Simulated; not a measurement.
# YBa2Pd4O8, BLYP: a self-consistent calculation at fixed positions

Program: an electronic-structure code (development build), plane waves with its own PAW datasets. The cell is a known structure type with other elements put in, then strained and with its atoms displaced. It was generated, and needn't be a real material.

## Input

Lengths are in Å, energies in eV and positions fractional. Keys for the starting density, mixing and convergence are left out.

```yaml
crystal:
  lattice:
    - [-3.89236, 0.026631, -0.035455]
    - [0.026843, -3.921805, -0.006338]
    - [0.112283, 1.983196, 13.588116]
  atoms:
    - { symbol: "Y", position: [0.485876, 0.526484, 0.003837] }
    - { symbol: Ba, position: [0.482307, 0.643694, 0.262463] }
    - { symbol: Ba, position: [0.490662, 0.355471, 0.736493] }
    - { symbol: Pd, position: [0.025912, 0.214379, 0.430921] }
    - { symbol: Pd, position: [0.000204, 0.803472, 0.570861] }
    - { symbol: Pd, position: [0.997138, 0.067453, 0.119324] }
    - { symbol: Pd, position: [0.017966, 0.931664, 0.883681] }
    - { symbol: O, position: [0.035568, 0.166841, 0.288275] }
    - { symbol: O, position: [0.011091, 0.88982, 0.719291] }
    - { symbol: O, position: [0.502421, 0.088342, 0.111975] }
    - { symbol: O, position: [0.480102, 0.952064, 0.891301] }
    - { symbol: O, position: [0.06149, 0.526214, 0.099857] }
    - { symbol: O, position: [0.015994, 0.464493, 0.898524] }
    - { symbol: O, position: [0.982833, 0.750258, 0.448396] }
    - { symbol: O, position: [0.014263, 0.261027, 0.566243] }
kpoints:
  mp_grid: { grid: [5, 5, 2], shift: [0.5, 0.0, 0.5] }
magnetization:
  spin_polarized: false
scf:
  occupations: { method: methfessel_paxton, width: 0.0626 }
  lower_state_search: "off"
hamiltonian:
  pseudopotentials: { kind: paw }
  xc: blyp
basis:
  ecutwfc: 420
```

## Result

- Free energy: -48301.0810 eV per cell, -3220.0721 eV per atom (its zero depends on the PAW datasets)
- Energy extrapolated to zero smearing: -48301.0782 eV per cell
- Valence electrons: 151
- k-points at the start of the run: 25
- Spin: not polarised

Electrons near each atom are the smooth valence density's integral over a sphere (radii in Å: Y 1.40, Ba 1.40, Pd 1.40, O 0.95). The spheres may overlap, only waves up to 11 Å⁻¹ are summed, and the values aren't ionic charges.

| Atom | Electrons |
|---|---|
| Y 1 | 9.02 |
| Ba 2 | 7.43 |
| Ba 3 | 7.43 |
| Pd 4 | 18.12 |
| Pd 5 | 18.65 |
| Pd 6 | 17.98 |
| Pd 7 | 18.12 |
| O 8 | 5.69 |
| O 9 | 5.67 |
| O 10 | 5.80 |
| O 11 | 5.83 |
| O 12 | 5.82 |
| O 13 | 5.80 |
| O 14 | 5.97 |
| O 15 | 5.87 |

Long-wave Fourier components of the smooth valence density, as its integral over the cell times exp(-iG·r), in electrons:

| h k l | d, Å | Re | Im |
|---|---|---|---|
| 0 0 1 | 13.583 | 8.18 | 0.21 |
| 0 0 2 | 6.792 | 20.9 | -1.12 |
| 0 0 3 | 4.528 | -21.2 | 0.40 |
| 1 0 0 | 3.892 | 57.1 | -9.39 |
| 0 1 -1 | 3.883 | 19.6 | -1.20 |
| 0 1 0 | 3.879 | 24.8 | -1.99 |
| 1 0 -1 | 3.759 | -20.4 | -2.68 |
| 1 0 1 | 3.723 | -21.9 | -0.59 |
| 0 1 -2 | 3.603 | -3.06 | 2.51 |
| 0 1 1 | 3.594 | -12.7 | 2.89 |
| 1 0 -2 | 3.404 | 17.5 | -0.75 |
| 0 0 4 | 3.396 | -25.0 | 0.04 |
| 1 0 2 | 3.350 | 21.8 | -0.66 |
| 0 1 -3 | 3.185 | 5.01 | -0.96 |

This state isn't known to be the ground state.
